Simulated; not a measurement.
# Mg8S7, PBE: a self-consistent calculation at fixed positions

Program: an electronic-structure code (development build), plane waves with its own PAW datasets. The cell is a crystal's, with a point defect. It was generated, and needn't be a real material.

## Input

Lengths are in Å, energies in eV and positions fractional. Keys for the starting density, mixing and convergence are left out.

```yaml
crystal:
  lattice:
    - [0.0, 5.2056565, 5.2056565]
    - [5.2056565, 0.0, 5.2056565]
    - [5.2056565, 5.2056565, 0.0]
  atoms:
    - { symbol: Mg, position: [0.0, 0.0, 0.0] }
    - { symbol: Mg, position: [0.0, 0.0, 0.5], spin: 0.1667 }
    - { symbol: Mg, position: [0.0, 0.5, 0.0], spin: 0.1667 }
    - { symbol: Mg, position: [0.0, 0.5, 0.5], spin: 0.1667 }
    - { symbol: Mg, position: [0.5, 0.0, 0.0], spin: 0.1667 }
    - { symbol: Mg, position: [0.5, 0.0, 0.5], spin: 0.1667 }
    - { symbol: Mg, position: [0.5, 0.5, 0.0], spin: 0.1667 }
    - { symbol: Mg, position: [0.5, 0.5, 0.5] }
    - { symbol: S, position: [0.25, 0.25, 0.25] }
    - { symbol: S, position: [0.25, 0.25, 0.75] }
    - { symbol: S, position: [0.25, 0.75, 0.25] }
    - { symbol: S, position: [0.25, 0.75, 0.75] }
    - { symbol: S, position: [0.75, 0.25, 0.25] }
    - { symbol: S, position: [0.75, 0.25, 0.75] }
    - { symbol: S, position: [0.75, 0.75, 0.25] }
kpoints:
  mp_grid: { grid: [3, 3, 3], shift: [0.0, 0.0, 0.0] }
magnetization:
  spin_polarized: true
scf:
  occupations: { method: gaussian, width: 0.026 }
hamiltonian:
  pseudopotentials: { kind: paw }
  xc: pbe
basis:
  ecutwfc: 420
total_charge: 1
```

## Result

- Free energy: -21731.2690 eV per cell, -1448.7513 eV per atom (its zero depends on the PAW datasets)
- Energy extrapolated to zero smearing: -21731.2682 eV per cell
- Valence electrons: 121
- k-points at the start of the run: 4
- Spin: collinear, with every site's spin moment under 0.01 μB

Electrons near each atom are the smooth valence density's integral over a sphere (radii in Å: Mg 1.40, S 1.32). The spheres may overlap, only waves up to 11 Å⁻¹ are summed, and the values aren't ionic charges.

| Atom | Electrons |
|---|---|
| Mg 1 | 8.97 |
| Mg 2 | 8.90 |
| Mg 3 | 8.90 |
| Mg 4 | 8.90 |
| Mg 5 | 8.90 |
| Mg 6 | 8.90 |
| Mg 7 | 8.90 |
| Mg 8 | 8.97 |
| S 9 | 5.43 |
| S 10 | 5.41 |
| S 11 | 5.41 |
| S 12 | 5.41 |
| S 13 | 5.41 |
| S 14 | 5.41 |
| S 15 | 5.41 |

Long-wave Fourier components of the smooth valence density, as its integral over the cell times exp(-iG·r), in electrons:

| h k l | d, Å | Re | Im |
|---|---|---|---|
| 0 0 1 | 6.011 | 0.00 | -5.14 |
| 0 1 0 | 6.011 | 0.00 | -5.14 |
| 1 0 0 | 6.011 | 0.00 | -5.14 |
| 1 1 1 | 6.011 | 0.00 | 5.14 |
| 0 1 1 | 5.206 | 4.76 | 0.00 |
| 1 0 1 | 5.206 | 4.76 | 0.00 |
| 1 1 0 | 5.206 | 4.76 | 0.00 |
| 0 1 -1 | 3.681 | -3.57 | 0.00 |
| 1 0 -1 | 3.681 | -3.57 | 0.00 |
| 1 1 2 | 3.681 | -3.57 | 0.00 |
| 1 2 1 | 3.681 | -3.57 | 0.00 |
| 1 -1 0 | 3.681 | -3.57 | 0.00 |
| 2 1 1 | 3.681 | -3.57 | 0.00 |
| 0 1 2 | 3.139 | 0.00 | 2.89 |

This state isn't known to be the ground state.
